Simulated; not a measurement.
# Ti2S2, revPBE0: a self-consistent calculation at fixed positions

Program: an electronic-structure code (development build), plane waves with its own PAW datasets. The cell is a known structure type with other elements put in, at an estimated volume. It was generated, and needn't be a real material.

## Input

Lengths are in Å, energies in eV and positions fractional. Keys for the starting density, mixing and convergence are left out.

```yaml
crystal:
  lattice:
    - [3.378501, 0.0, 0.0]
    - [-1.68925, 2.925872, 0.0]
    - [0.0, 0.0, 5.845007]
  atoms:
    - { symbol: Ti, position: [0.0, 0.0, 0.0] }
    - { symbol: Ti, position: [0.0, 0.0, 0.5] }
    - { symbol: S, position: [0.33333, 0.66667, 0.25] }
    - { symbol: S, position: [0.66666, 0.33333, 0.75] }
kpoints:
  mp_grid: { grid: [4, 4, 2], shift: [0, 0, 0] }
magnetization:
  spin_polarized: false
scf:
  occupations: { method: gaussian, width: 0.1467 }
hamiltonian:
  pseudopotentials: { kind: paw }
  xc: revpbe0
basis:
  ecutwfc: 420
```

## Result

The hybrid ran on the mesh above. Its free energy and density were then corrected to a 6×6×3 mesh, by adding the change that a revPBE run showed between the two meshes.

- Free energy: -6817.6591 eV per cell, -1704.4148 eV per atom (its zero depends on the PAW datasets)
- Valence electrons: 36
- k-points at the start of the run: 8
- Spin: not polarised

Electrons near each atom are the smooth valence density's integral over a sphere (radii in Å: Ti 1.40, S 1.32). The spheres may overlap, only waves up to 11 Å⁻¹ are summed, and the values aren't ionic charges.

| Atom | Electrons |
|---|---|
| Ti 1 | 11.24 |
| Ti 2 | 11.24 |
| S 3 | 5.75 |
| S 4 | 5.75 |

Long-wave Fourier components of the smooth valence density, as its integral over the cell times exp(-iG·r), in electrons:

| h k l | d, Å | Re | Im |
|---|---|---|---|
| 1 0 0 | 2.926 | 11.8 | 0.00 |
| 1 -1 0 | 2.926 | 11.8 | 0.00 |
| 0 1 0 | 2.926 | 11.8 | 0.00 |
| 0 0 2 | 2.922 | 9.14 | 0.00 |
| 0 1 1 | 2.616 | 3.45 | 0.00 |
| 0 1 -1 | 2.616 | -3.45 | 0.00 |
| 1 0 1 | 2.616 | -3.45 | 0.00 |
| 1 0 -1 | 2.616 | 3.45 | 0.00 |
| 1 -1 1 | 2.616 | 3.45 | 0.00 |
| 1 -1 -1 | 2.616 | -3.45 | 0.00 |
| 1 0 2 | 2.068 | 10.9 | 0.00 |
| 1 0 -2 | 2.068 | 10.9 | 0.00 |
| 1 -1 2 | 2.068 | 10.9 | 0.00 |
| 1 -1 -2 | 2.068 | 10.9 | 0.00 |

A later search on this cell and these settings reached a state 15 meV per atom lower, so the state above isn't the ground state.
